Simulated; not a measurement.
# CsCd4Sb3, a composed functional: a self-consistent calculation at fixed positions

Program: an electronic-structure code (development build), plane waves with its own PAW datasets. The cell is a known structure type with other elements put in, then strained and with its atoms displaced. It was generated, and needn't be a real material.

## Input

Lengths are in Å, energies in eV and positions fractional. Keys for the starting density, mixing and convergence are left out.

```yaml
crystal:
  lattice:
    - [4.746919, -0.041783, -0.01303]
    - [-0.041783, 4.746295, 0.001979]
    - [-0.031241, 0.004746, 11.019988]
  atoms:
    - { symbol: Cs, position: [0.040125, 0.021771, 0.477001] }
    - { symbol: Cd, position: [0.930244, 0.513781, 0.190612] }
    - { symbol: Cd, position: [0.440337, 0.977886, 0.141842] }
    - { symbol: Cd, position: [0.033933, 0.521633, 0.845584] }
    - { symbol: Cd, position: [0.517442, 0.110262, 0.830174] }
    - { symbol: Sb, position: [0.41922, 0.516049, 0.314739] }
    - { symbol: Sb, position: [0.511091, 0.508209, 0.697179] }
    - { symbol: Sb, position: [0.921008, 0.004587, 0.015674] }
kpoints:
  mp_grid: { grid: [4, 4, 2], shift: [0.5, 0.5, 0.5] }
magnetization:
  spin_polarized: false
scf:
  occupations: { method: fermi_dirac }
  lower_state_search: "off"
hamiltonian:
  pseudopotentials: { kind: paw }
  xc: { exchange: { rpw86: 0.85, slater: 0.15 }, correlation: lyp }
basis:
  ecutwfc: 420
```

## Result

- Free energy: -58206.1602 eV per cell, -7275.7700 eV per atom (its zero depends on the PAW datasets)
- Energy extrapolated to zero smearing: -58206.1534 eV per cell
- Valence electrons: 134
- k-points at the start of the run: 16
- Spin: not polarised

Electrons near each atom are the smooth valence density's integral over a sphere (radii in Å: Cs 1.40, Cd 1.40, Sb 1.40). The spheres may overlap, only waves up to 11 Å⁻¹ are summed, and the values aren't ionic charges.

| Atom | Electrons |
|---|---|
| Cs 1 | 6.68 |
| Cd 2 | 18.81 |
| Cd 3 | 18.80 |
| Cd 4 | 18.74 |
| Cd 5 | 18.91 |
| Sb 6 | 13.24 |
| Sb 7 | 13.29 |
| Sb 8 | 13.26 |

Long-wave Fourier components of the smooth valence density, as its integral over the cell times exp(-iG·r), in electrons:

| h k l | d, Å | Re | Im |
|---|---|---|---|
| 0 0 1 | 11.020 | 35.2 | -2.36 |
| 0 0 2 | 5.510 | -32.5 | 2.84 |
| 1 0 0 | 4.746 | -7.24 | -1.46 |
| 0 1 0 | 4.746 | -10.3 | -3.93 |
| 1 0 -1 | 4.368 | 12.3 | 12.6 |
| 0 1 1 | 4.360 | 26.4 | -4.09 |
| 0 1 -1 | 4.357 | 5.03 | -0.14 |
| 1 0 1 | 4.350 | 7.41 | 0.09 |
| 0 0 3 | 3.673 | -32.3 | -4.50 |
| 1 0 -2 | 3.606 | 16.6 | -1.22 |
| 0 1 2 | 3.597 | 44.6 | -9.40 |
| 0 1 -2 | 3.595 | 27.2 | 11.5 |
| 1 0 2 | 3.586 | 28.1 | 8.03 |
| 1 -1 0 | 3.386 | -23.1 | -7.56 |

This state isn't known to be the ground state.
